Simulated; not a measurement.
# FeGeAg2S4, a composed functional: a self-consistent calculation at fixed positions

Program: an electronic-structure code (development build), plane waves with its own PAW datasets. The cell is a known structure type with other elements put in, at an estimated volume. It was generated, and needn't be a real material.

## Input

Lengths are in Å, energies in eV and positions fractional. Keys for the starting density, mixing and convergence are left out.

```yaml
crystal:
  lattice:
    - [0.0, 5.691188, 0.0]
    - [5.691188, 0.0, 0.0]
    - [2.845594, 2.845594, -5.433399]
  atoms:
    - { symbol: Fe, position: [0.0, 0.0, 0.0] }
    - { symbol: Ge, position: [0.5, 0.5, 0.0] }
    - { symbol: Ag, position: [0.25, 0.75, 0.5] }
    - { symbol: Ag, position: [0.75, 0.25, 0.5] }
    - { symbol: S, position: [0.377, 0.377, 0.736] }
    - { symbol: S, position: [0.623, 0.113, 0.264] }
    - { symbol: S, position: [0.887, 0.887, 0.736] }
    - { symbol: S, position: [0.113, 0.623, 0.264] }
kpoints:
  mp_grid: { grid: [4, 4, 4], shift: [0.0, 0.0, 0.5] }
magnetization:
  spin_polarized: false
scf:
  occupations: { method: fermi_dirac }
  lower_state_search: "off"
hamiltonian:
  pseudopotentials: { kind: paw }
  xc: { exchange: pbe, correlation: pbe }
basis:
  ecutwfc: 420
```

## Result

- Free energy: -27564.1918 eV per cell, -3445.5240 eV per atom (its zero depends on the PAW datasets)
- Energy extrapolated to zero smearing: -27564.0424 eV per cell
- Valence electrons: 92
- k-points at the start of the run: 11
- Spin: not polarised

Electrons near each atom are the smooth valence density's integral over a sphere (radii in Å: Fe 1.40, Ge 1.40, Ag 1.40, S 1.32). The spheres may overlap, only waves up to 11 Å⁻¹ are summed, and the values aren't ionic charges.

| Atom | Electrons |
|---|---|
| Fe 1 | 15.26 |
| Ge 2 | 12.65 |
| Ag 3 | 18.29 |
| Ag 4 | 18.29 |
| S 5 | 5.37 |
| S 6 | 5.37 |
| S 7 | 5.37 |
| S 8 | 5.37 |

Long-wave Fourier components of the smooth valence density, as its integral over the cell times exp(-iG·r), in electrons:

| h k l | d, Å | Re | Im |
|---|---|---|---|
| 0 0 1 | 5.433 | -8.39 | 0.00 |
| 0 1 0 | 5.042 | 2.49 | 0.00 |
| 0 1 1 | 5.042 | 2.49 | 0.00 |
| 1 0 0 | 5.042 | 2.49 | 0.00 |
| 1 0 1 | 5.042 | 2.49 | 0.00 |
| 1 1 1 | 4.024 | -5.88 | 0.00 |
| 1 -1 0 | 4.024 | -5.88 | 0.00 |
| 1 1 0 | 3.234 | 48.3 | 11.7 |
| 1 1 2 | 3.234 | 48.3 | -11.7 |
| 1 -1 1 | 3.234 | 48.3 | 11.7 |
| 1 -1 -1 | 3.234 | 48.3 | -11.7 |
| 0 1 2 | 3.056 | 1.58 | 0.00 |
| 0 1 -1 | 3.056 | 1.58 | 0.00 |
| 1 0 2 | 3.056 | 1.58 | 0.00 |

This state isn't known to be the ground state.
